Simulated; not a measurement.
# Cs2La2Cd2F6, PBE: a self-consistent calculation at fixed positions

Program: an electronic-structure code (development build), plane waves with its own PAW datasets. The cell is a known structure type with other elements put in, then strained and with its atoms displaced. It was generated, and needn't be a real material.

## Input

Lengths are in Å, energies in eV and positions fractional. Keys for the starting density, mixing and convergence are left out.

```yaml
crystal:
  lattice:
    - [3.884461, -0.093796, -0.071791]
    - [2.111072, -7.297394, 0.156705]
    - [0.188297, 0.280633, -10.884175]
  atoms:
    - { symbol: Cs, position: [0.765568, 0.491622, 0.746917] }
    - { symbol: Cs, position: [0.233973, 0.508843, 0.25432] }
    - { symbol: La, position: [0.027128, 0.990013, 0.507729] }
    - { symbol: La, position: [0.993364, 0.999123, 0.01036] }
    - { symbol: Cd, position: [0.429497, 0.081761, 0.74138] }
    - { symbol: Cd, position: [0.544217, 0.917747, 0.252568] }
    - { symbol: F, position: [0.04796, 0.874451, 0.744704] }
    - { symbol: F, position: [0.938534, 0.133643, 0.258607] }
    - { symbol: F, position: [0.372256, 0.264026, 0.557379] }
    - { symbol: F, position: [0.617086, 0.748221, 0.041824] }
    - { symbol: F, position: [0.605772, 0.747075, 0.440958] }
    - { symbol: F, position: [0.370879, 0.26872, 0.951255] }
kpoints:
  mp_grid: { grid: [5, 3, 2], shift: [0.0, 0.5, 0.0] }
magnetization:
  spin_polarized: false
scf:
  occupations: { method: fermi_dirac }
  lower_state_search: "off"
hamiltonian:
  pseudopotentials: { kind: paw }
  xc: pbe
basis:
  ecutwfc: 420
```

## Result

- Free energy: -45209.4336 eV per cell, -3767.4528 eV per atom (its zero depends on the PAW datasets)
- Energy extrapolated to zero smearing: -45209.3066 eV per cell
- Valence electrons: 122
- k-points at the start of the run: 16
- Spin: not polarised

Electrons near each atom are the smooth valence density's integral over a sphere (radii in Å: Cs 1.40, La 1.40, Cd 1.40, F 0.96). The spheres may overlap, only waves up to 11 Å⁻¹ are summed, and the values aren't ionic charges.

| Atom | Electrons |
|---|---|
| Cs 1 | 6.69 |
| Cs 2 | 6.69 |
| La 3 | 8.14 |
| La 4 | 8.10 |
| Cd 5 | 18.77 |
| Cd 6 | 18.77 |
| F 7 | 6.66 |
| F 8 | 6.65 |
| F 9 | 6.65 |
| F 10 | 6.65 |
| F 11 | 6.67 |
| F 12 | 6.63 |

Long-wave Fourier components of the smooth valence density, as its integral over the cell times exp(-iG·r), in electrons:

| h k l | d, Å | Re | Im |
|---|---|---|---|
| 0 0 1 | 10.867 | -1.98 | 0.04 |
| 0 1 0 | 7.237 | 43.4 | 0.46 |
| 0 1 -1 | 6.178 | -18.7 | 0.40 |
| 0 1 1 | 5.880 | 15.7 | -0.15 |
| 0 0 2 | 5.434 | -24.2 | -2.13 |
| 0 1 -2 | 4.462 | -13.2 | 3.43 |
| 0 1 2 | 4.237 | -17.5 | -1.86 |
| 1 1 0 | 3.794 | -24.7 | -2.84 |
| 1 0 0 | 3.702 | -23.4 | -3.52 |
| 0 0 3 | 3.622 | 7.73 | 0.37 |
| 0 2 0 | 3.618 | 9.83 | 2.93 |
| 1 1 1 | 3.607 | -7.47 | 0.32 |
| 1 0 1 | 3.559 | 12.3 | 2.72 |
| 1 1 -1 | 3.557 | 7.77 | 1.87 |

This state isn't known to be the ground state.
